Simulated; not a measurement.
# F4AuNa2, r2SCAN0: a self-consistent calculation at fixed positions

Program: an electronic-structure code (development build), plane waves with its own PAW datasets. The system is an isolated atom, molecule or cluster in a periodic box.

## Input

Lengths are in Å, energies in eV and positions fractional. Keys for the starting density, mixing and convergence are left out.

```yaml
crystal:
  lattice:
    - [15.376049, 0.0, 0.0]
    - [0.0, 15.45006, 0.0]
    - [0.0, 0.0, 15.71534]
  atoms:
    - { symbol: F, position: [0.476697707, 0.568135965, 0.48328424] }
    - { symbol: Au, position: [0.4272474, 0.473891836, 0.547173821] }
    - { symbol: F, position: [0.382473535, 0.546756399, 0.635789548] }
    - { symbol: F, position: [0.465274238, 0.397206272, 0.453557853] }
    - { symbol: F, position: [0.372247177, 0.370464005, 0.605144804] }
    - { symbol: Na, position: [0.627752823, 0.602593281, 0.483834793] }
    - { symbol: Na, position: [0.404183675, 0.629535995, 0.364210452] }
kpoints:
  mp_grid: { grid: [1, 1, 1], shift: [0, 0, 0] }
magnetization:
  spin_polarized: false
scf:
  occupations: { method: methfessel_paxton, width: 0.0158 }
hamiltonian:
  pseudopotentials: { kind: paw }
  xc: r2scan0
basis:
  ecutwfc: 500
```

## Result

- Free energy: -19369.7223 eV per cell, -2767.1032 eV per atom (its zero depends on the PAW datasets)
- Valence electrons: 65
- k-points at the start of the run: 1
- Spin: not polarised

Electrons near each atom are the smooth valence density's integral over a sphere (radii in Å: F 0.96, Au 1.40, Na 1.40). The spheres may overlap, only waves up to 11 Å⁻¹ are summed, and the values aren't ionic charges.

| Atom | Electrons |
|---|---|
| F 1 | 6.78 |
| Au 2 | 18.14 |
| F 3 | 6.73 |
| F 4 | 6.71 |
| F 5 | 6.67 |
| Na 6 | 8.10 |
| Na 7 | 8.10 |

Long-wave Fourier components of the smooth valence density, as its integral over the cell times exp(-iG·r), in electrons:

| h k l | d, Å | Re | Im |
|---|---|---|---|
| 0 0 1 | 15.715 | -56.0 | 5.13 |
| 0 1 0 | 15.450 | -54.7 | 3.69 |
| 1 0 0 | 15.376 | -53.8 | -19.4 |
| 0 1 1 | 11.017 | 54.1 | -8.24 |
| 0 1 -1 | 11.017 | 40.8 | 3.79 |
| 1 0 1 | 10.991 | 52.5 | 11.3 |
| 1 0 -1 | 10.991 | 41.0 | 17.6 |
| 1 1 0 | 10.899 | 41.2 | 14.0 |
| 1 -1 0 | 10.899 | 50.0 | 19.1 |
| 1 1 1 | 8.956 | -45.5 | -10.6 |
| 1 1 -1 | 8.956 | -24.4 | -11.9 |
| 1 -1 1 | 8.956 | -45.5 | -6.27 |
| 1 -1 -1 | 8.956 | -44.5 | -21.5 |
| 0 0 2 | 7.858 | 34.5 | -8.23 |

This state isn't known to be the ground state.
